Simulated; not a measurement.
# LuGe2, r2SCAN with spin-orbit coupling: a self-consistent calculation at fixed positions

Program: an electronic-structure code (development build), plane waves with its own PAW datasets. The cell is a known structure type with other elements put in, at an estimated volume. It was generated, and needn't be a real material.

## Input

Lengths are in Å, energies in eV and positions fractional. Keys for the starting density, mixing and convergence are left out.

```yaml
crystal:
  lattice:
    - [0.0, 3.255561, 0.0]
    - [3.255561, 0.0, 0.0]
    - [1.627781, 1.627781, -5.762522]
  atoms:
    - { symbol: Lu, position: [0.0, 0.0, 0.0] }
    - { symbol: Ge, position: [0.333, 0.333, 0.334] }
    - { symbol: Ge, position: [0.667, 0.667, 0.666] }
kpoints:
  mp_grid: { grid: [6, 6, 3], shift: [0.5, 0.5, 0.0] }
magnetization:
  noncollinear: true
  spin_orbit: true
scf:
  occupations: { method: fermi_dirac }
hamiltonian:
  pseudopotentials: { kind: paw_fr }
  xc: r2scan
basis:
  ecutwfc: 500
```

## Result

- Free energy: -23319.4903 eV per cell, -7773.1634 eV per atom (its zero depends on the PAW datasets)
- Energy extrapolated to zero smearing: -23319.4587 eV per cell
- Valence electrons: 53
- k-points at the start of the run: 33
- Spin: spinor wavefunctions, with every site's spin moment under 0.01 μB

Electrons near each atom are the smooth valence density's integral over a sphere (radii in Å: Lu 1.40, Ge 1.40). The spheres may overlap, only waves up to 11 Å⁻¹ are summed, and the values aren't ionic charges.

| Atom | Electrons |
|---|---|
| Lu 1 | 23.03 |
| Ge 2 | 12.84 |
| Ge 3 | 12.84 |

Long-wave Fourier components of the smooth valence density, as its integral over the cell times exp(-iG·r), in electrons:

| h k l | d, Å | Re | Im |
|---|---|---|---|
| 0 0 1 | 5.763 | 9.63 | 0.00 |
| 0 1 0 | 3.133 | 7.70 | 0.00 |
| 0 1 1 | 3.133 | 7.70 | 0.00 |
| 1 0 0 | 3.133 | 7.70 | 0.00 |
| 1 0 1 | 3.133 | 7.70 | 0.00 |
| 0 0 2 | 2.881 | 7.47 | 0.00 |
| 0 1 2 | 2.484 | 32.3 | 0.00 |
| 0 1 -1 | 2.484 | 32.3 | 0.00 |
| 1 0 2 | 2.484 | 32.3 | 0.00 |
| 1 0 -1 | 2.484 | 32.3 | 0.00 |
| 1 -1 0 | 2.302 | 30.4 | 0.00 |
| 1 1 1 | 2.302 | 30.4 | 0.00 |
| 1 1 0 | 2.138 | 5.66 | 0.00 |
| 1 1 2 | 2.138 | 5.65 | 0.00 |

This state isn't known to be the ground state.
